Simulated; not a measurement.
# Rb2CoCl4, r2SCAN: a self-consistent calculation at fixed positions

Program: an electronic-structure code (development build), plane waves with its own PAW datasets. The cell is a known structure type with other elements put in, at an estimated volume. It was generated, and needn't be a real material.

## Input

Lengths are in Å, energies in eV and positions fractional. Keys for the starting density, mixing and convergence are left out.

```yaml
crystal:
  lattice:
    - [0.0, 5.112675, 0.0]
    - [5.112675, 0.0, 0.0]
    - [2.556338, 2.556338, -7.839535]
  atoms:
    - { symbol: Rb, position: [0.362, 0.362, 0.276] }
    - { symbol: Rb, position: [0.638, 0.638, 0.724] }
    - { symbol: Co, position: [0.0, 0.0, 0.0], spin: 3.0 }
    - { symbol: Cl, position: [0.6544, 0.1544, 0.6912] }
    - { symbol: Cl, position: [0.1544, 0.6544, 0.6912] }
    - { symbol: Cl, position: [0.3456, 0.8456, 0.3088] }
    - { symbol: Cl, position: [0.8456, 0.3456, 0.3088] }
kpoints:
  mp_grid: { grid: [4, 4, 3], shift: [0.5, 0.5, 0.5] }
magnetization:
  spin_polarized: true
scf:
  occupations: { method: fermi_dirac, width: 0.1195 }
hamiltonian:
  pseudopotentials: { kind: paw }
  xc: r2scan
basis:
  ecutwfc: 500
```

## Result

- Free energy: -16021.8719 eV per cell, -2288.8388 eV per atom (its zero depends on the PAW datasets)
- Energy extrapolated to zero smearing: -16021.7349 eV per cell
- Valence electrons: 63
- k-points at the start of the run: 24 (the crystal's symmetry wasn't imposed)
- Spin: collinear
- Total spin moment of the cell: about 2.7 μB

Electrons near each atom are the smooth valence density's integral over a sphere (radii in Å: Rb 1.40, Co 1.39, Cl 1.28). The spheres may overlap, only waves up to 11 Å⁻¹ are summed, and the values aren't ionic charges. The spin moments are the program's own, from other spheres that don't overlap.

| Atom | Electrons | Spin moment, μB |
|---|---|---|
| Rb 1 | 7.76 | 0.03 |
| Rb 2 | 7.76 | 0.03 |
| Co 3 | 15.44 | 2.35 |
| Cl 4 | 6.25 | 0.06 |
| Cl 5 | 6.25 | 0.06 |
| Cl 6 | 6.25 | 0.06 |
| Cl 7 | 6.25 | 0.06 |

Long-wave Fourier components of the smooth valence density, as the integral over the cell of the density times exp(-iG·r), in electrons:

| h k l | d, Å | Re | Im |
|---|---|---|---|
| 0 0 1 | 7.840 | 3.98 | 0.00 |
| 0 1 1 | 4.861 | 6.37 | 0.00 |
| 1 0 1 | 4.861 | 6.36 | 0.00 |
| 0 1 0 | 4.861 | 6.37 | 0.00 |
| 1 0 0 | 4.861 | 6.36 | 0.00 |
| 0 0 2 | 3.920 | -11.2 | 0.00 |
| 0 1 2 | 3.655 | 22.4 | 0.00 |
| 1 0 2 | 3.655 | 22.4 | 0.00 |
| 0 1 -1 | 3.655 | 22.4 | 0.00 |
| 1 0 -1 | 3.655 | 22.4 | 0.00 |
| 1 -1 0 | 3.615 | 5.96 | 0.00 |
| 1 1 1 | 3.615 | 5.96 | 0.00 |
| 1 1 2 | 3.283 | 17.1 | 0.00 |
| 1 -1 1 | 3.283 | 17.1 | 0.00 |

This state isn't known to be the ground state.
